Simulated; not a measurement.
# Co7W6, PBE: a self-consistent calculation at fixed positions

Program: an electronic-structure code (development build), plane waves with its own PAW datasets. The cell is disordered. It was generated, and needn't be a real material.

## Input

Lengths are in Å, energies in eV and positions fractional. Keys for the starting density, mixing and convergence are left out.

```yaml
crystal:
  lattice:
    - [5.575822, -0.848479, 0.347018]
    - [-0.463163, 6.743537, -0.790248]
    - [-0.341391, 0.365998, 4.705973]
  atoms:
    - { symbol: Co, position: [0.478112, 0.584496, 0.142761] }
    - { symbol: W, position: [0.267556, 0.159861, 0.27459] }
    - { symbol: W, position: [0.358215, 0.31857, 0.78515] }
    - { symbol: Co, position: [0.009023, 0.390231, 0.206761] }
    - { symbol: Co, position: [0.379526, 0.962632, 0.643449] }
    - { symbol: Co, position: [0.312029, 0.843856, 0.065385] }
    - { symbol: Co, position: [0.213456, 0.665107, 0.437677] }
    - { symbol: Co, position: [0.721181, 0.348571, 0.518017] }
    - { symbol: Co, position: [0.057159, 0.586598, 0.846957] }
    - { symbol: W, position: [0.888187, 0.786764, 0.186802] }
    - { symbol: W, position: [0.617144, 0.670219, 0.628421] }
    - { symbol: W, position: [0.683106, 0.102012, 0.089324] }
    - { symbol: W, position: [0.92847, 0.021492, 0.651009] }
kpoints:
  mp_grid: { grid: [3, 3, 4], shift: [0.5, 0.0, 0.0] }
magnetization:
  spin_polarized: false
scf:
  occupations: { method: cold, width: 0.0368 }
  lower_state_search: "off"
hamiltonian:
  pseudopotentials: { kind: paw }
  xc: pbe
basis:
  ecutwfc: 420
```

## Result

- Free energy: -98181.8072 eV per cell, -7552.4467 eV per atom (its zero depends on the PAW datasets)
- Energy extrapolated to zero smearing: -98181.8070 eV per cell
- Valence electrons: 203
- k-points at the start of the run: 19
- Spin: not polarised

Electrons near each atom are the smooth valence density's integral over a sphere (radii in Å: Co 1.39, W 1.40). The spheres may overlap, only waves up to 11 Å⁻¹ are summed, and the values aren't ionic charges.

| Atom | Electrons |
|---|---|
| Co 1 | 17.43 |
| W 2 | 12.86 |
| W 3 | 12.74 |
| Co 4 | 17.34 |
| Co 5 | 17.30 |
| Co 6 | 17.73 |
| Co 7 | 17.67 |
| Co 8 | 17.10 |
| Co 9 | 17.20 |
| W 10 | 12.77 |
| W 11 | 12.74 |
| W 12 | 12.66 |
| W 13 | 12.58 |

Long-wave Fourier components of the smooth valence density, as its integral over the cell times exp(-iG·r), in electrons:

| h k l | d, Å | Re | Im |
|---|---|---|---|
| 0 1 0 | 6.629 | -12.4 | 16.1 |
| 1 0 0 | 5.506 | -4.35 | -22.9 |
| 1 -1 0 | 4.796 | -29.3 | -1.14 |
| 0 0 1 | 4.728 | -2.10 | -11.4 |
| 0 1 -1 | 3.924 | -0.74 | -0.71 |
| 1 1 0 | 3.834 | 7.98 | -6.94 |
| 0 1 1 | 3.779 | -0.75 | 17.4 |
| 1 0 -1 | 3.641 | 4.32 | -2.12 |
| 1 0 1 | 3.535 | -0.48 | -14.5 |
| 1 -1 1 | 3.371 | 13.1 | 11.9 |
| 1 -1 -1 | 3.363 | -12.5 | 10.1 |
| 0 2 0 | 3.314 | 0.88 | -5.51 |
| 1 -2 0 | 3.171 | 7.30 | -4.67 |
| 1 1 -1 | 3.044 | -4.01 | 15.3 |

This state isn't known to be the ground state.
